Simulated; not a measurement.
# Mo6S8, PBE: a self-consistent calculation at fixed positions

Program: an electronic-structure code (development build), plane waves with its own PAW datasets. The cell is a slab in vacuum. It was generated, and needn't be a real material.

## Input

Lengths are in Å, energies in eV and positions fractional. Keys for the starting density, mixing and convergence are left out.

```yaml
crystal:
  lattice:
    - [6.493135, 0.0, 0.0]
    - [-0.199187, -6.481424, 0.0]
    - [0.0, 0.0, 22.80895027]
  atoms:
    - { symbol: Mo, position: [0.47283, 0.377084, 0.61291789] }
    - { symbol: Mo, position: [0.37711, 0.213383, 0.42929081] }
    - { symbol: Mo, position: [0.176823, 0.526509, 0.38105264] }
    - { symbol: Mo, position: [0.401901, 0.578096, 0.49611885] }
    - { symbol: Mo, position: [0.607844, 0.768836, 0.39953825] }
    - { symbol: Mo, position: [0.766939, 0.44254, 0.43775197] }
    - { symbol: S, position: [0.134616, 0.191984, 0.61308823] }
    - { symbol: S, position: [0.736274, 0.758938, 0.49048736] }
    - { symbol: S, position: [0.745459, 0.124507, 0.37266073] }
    - { symbol: S, position: [0.100775, 0.37475, 0.47960327] }
    - { symbol: S, position: [0.314411, 0.7267, 0.58901889] }
    - { symbol: S, position: [0.226849, 0.861384, 0.44238372] }
    - { symbol: S, position: [0.786283, 0.57033, 0.62733927] }
    - { symbol: S, position: [0.556353, 0.255744, 0.51614148] }
kpoints:
  mp_grid: { grid: [3, 3, 1], shift: [0.0, 0.5, 0.0] }
magnetization:
  spin_polarized: false
scf:
  occupations: { method: fermi_dirac, width: 0.0885 }
  lower_state_search: "off"
hamiltonian:
  pseudopotentials: { kind: paw }
  xc: pbe
efield:
  axis: 3
  dipole_correction: true
  amplitude: -0.247
basis:
  ecutwfc: 420
```

## Result

- Free energy: -36949.1605 eV per cell, -2639.2257 eV per atom (its zero depends on the PAW datasets)
- Energy extrapolated to zero smearing: -36949.0296 eV per cell
- Valence electrons: 132
- k-points at the start of the run: 5
- Spin: not polarised

Electrons near each atom are the smooth valence density's integral over a sphere (radii in Å: Mo 1.40, S 1.32). The spheres may overlap, only waves up to 11 Å⁻¹ are summed, and the values aren't ionic charges.

| Atom | Electrons |
|---|---|
| Mo 1 | 12.39 |
| Mo 2 | 12.71 |
| Mo 3 | 12.42 |
| Mo 4 | 12.90 |
| Mo 5 | 12.64 |
| Mo 6 | 12.75 |
| S 7 | 5.03 |
| S 8 | 5.53 |
| S 9 | 5.24 |
| S 10 | 5.56 |
| S 11 | 5.14 |
| S 12 | 5.32 |
| S 13 | 5.07 |
| S 14 | 5.59 |

Long-wave Fourier components of the smooth valence density, as the integral over the cell of the density times exp(-iG·r), in electrons:

| h k l | d, Å | Re | Im |
|---|---|---|---|
| 0 0 1 | 22.809 | -112 | -15.5 |
| 0 0 2 | 11.405 | 62.2 | 27.1 |
| 0 0 3 | 7.603 | -8.41 | -32.2 |
| 1 0 0 | 6.490 | -31.0 | -8.14 |
| 0 1 0 | 6.481 | -38.4 | -5.55 |
| 1 0 1 | 6.242 | 30.0 | 6.17 |
| 1 0 -1 | 6.242 | 25.3 | 8.69 |
| 0 1 1 | 6.235 | 37.9 | 3.46 |
| 0 1 -1 | 6.235 | 27.6 | 4.97 |
| 0 0 4 | 5.702 | -26.1 | 30.5 |
| 1 0 2 | 5.641 | -22.9 | -4.19 |
| 1 0 -2 | 5.641 | -14.7 | -6.40 |
| 0 1 2 | 5.635 | -26.1 | -1.24 |
| 0 1 -2 | 5.635 | -11.8 | -0.86 |

This state isn't known to be the ground state.
